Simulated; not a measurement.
# Pa, r2SCAN: a self-consistent calculation at fixed positions

Program: an electronic-structure code (development build), plane waves with its own PAW datasets. The cell is a known structure type with other elements put in, then strained and with its atoms displaced. It was generated, and needn't be a real material.

## Input

Lengths are in Å, energies in eV and positions fractional. Keys for the starting density, mixing and convergence are left out.

```yaml
crystal:
  lattice:
    - [-0.042357, 2.306887, 2.332156]
    - [2.291079, -0.04035, 2.330149]
    - [2.27491, 2.288711, -0.024181]
  atoms:
    - { symbol: Pa, position: [0.981586, 0.997856, 0.089949] }
kpoints:
  mp_grid: { grid: [7, 7, 7], shift: [0.5, 0.5, 0.0] }
magnetization:
  spin_polarized: false
scf:
  occupations: { method: fermi_dirac }
  lower_state_search: "off"
hamiltonian:
  pseudopotentials: { kind: paw }
  xc: r2scan
basis:
  ecutwfc: 500
```

## Result

- Free energy: -13657.5779 eV per cell, -13657.5779 eV per atom (its zero depends on the PAW datasets)
- Energy extrapolated to zero smearing: -13657.5544 eV per cell
- Valence electrons: 13
- k-points at the start of the run: 172
- Spin: not polarised

Electrons near each atom are the smooth valence density's integral over a sphere (radii in Å: Pa 1.40). The spheres may overlap, only waves up to 11 Å⁻¹ are summed, and the values aren't ionic charges.

| Atom | Electrons |
|---|---|
| Pa 1 | 9.96 |

Long-wave Fourier components of the smooth valence density, as its integral over the cell times exp(-iG·r), in electrons:

| h k l | d, Å | Re | Im |
|---|---|---|---|
| 1 0 0 | 2.705 | 3.71 | 0.43 |
| 0 1 0 | 2.702 | 3.72 | 0.05 |
| 0 0 1 | 2.676 | 3.09 | -1.96 |
| 1 1 1 | 2.639 | 3.20 | -1.49 |
| 1 1 0 | 2.343 | 2.57 | 0.34 |
| 1 0 1 | 2.317 | 2.27 | -1.10 |
| 0 1 1 | 2.304 | 2.11 | -1.30 |
| 0 1 -1 | 1.656 | 0.55 | 0.36 |
| 1 -1 0 | 1.655 | 0.67 | 0.07 |
| 1 0 -1 | 1.652 | 0.51 | 0.41 |
| 2 1 1 | 1.640 | 0.59 | -0.20 |
| 1 2 1 | 1.633 | 0.55 | -0.25 |
| 1 1 2 | 1.613 | 0.30 | -0.47 |
| 1 1 -1 | 1.414 | 0.02 | 0.01 |

This state isn't known to be the ground state.
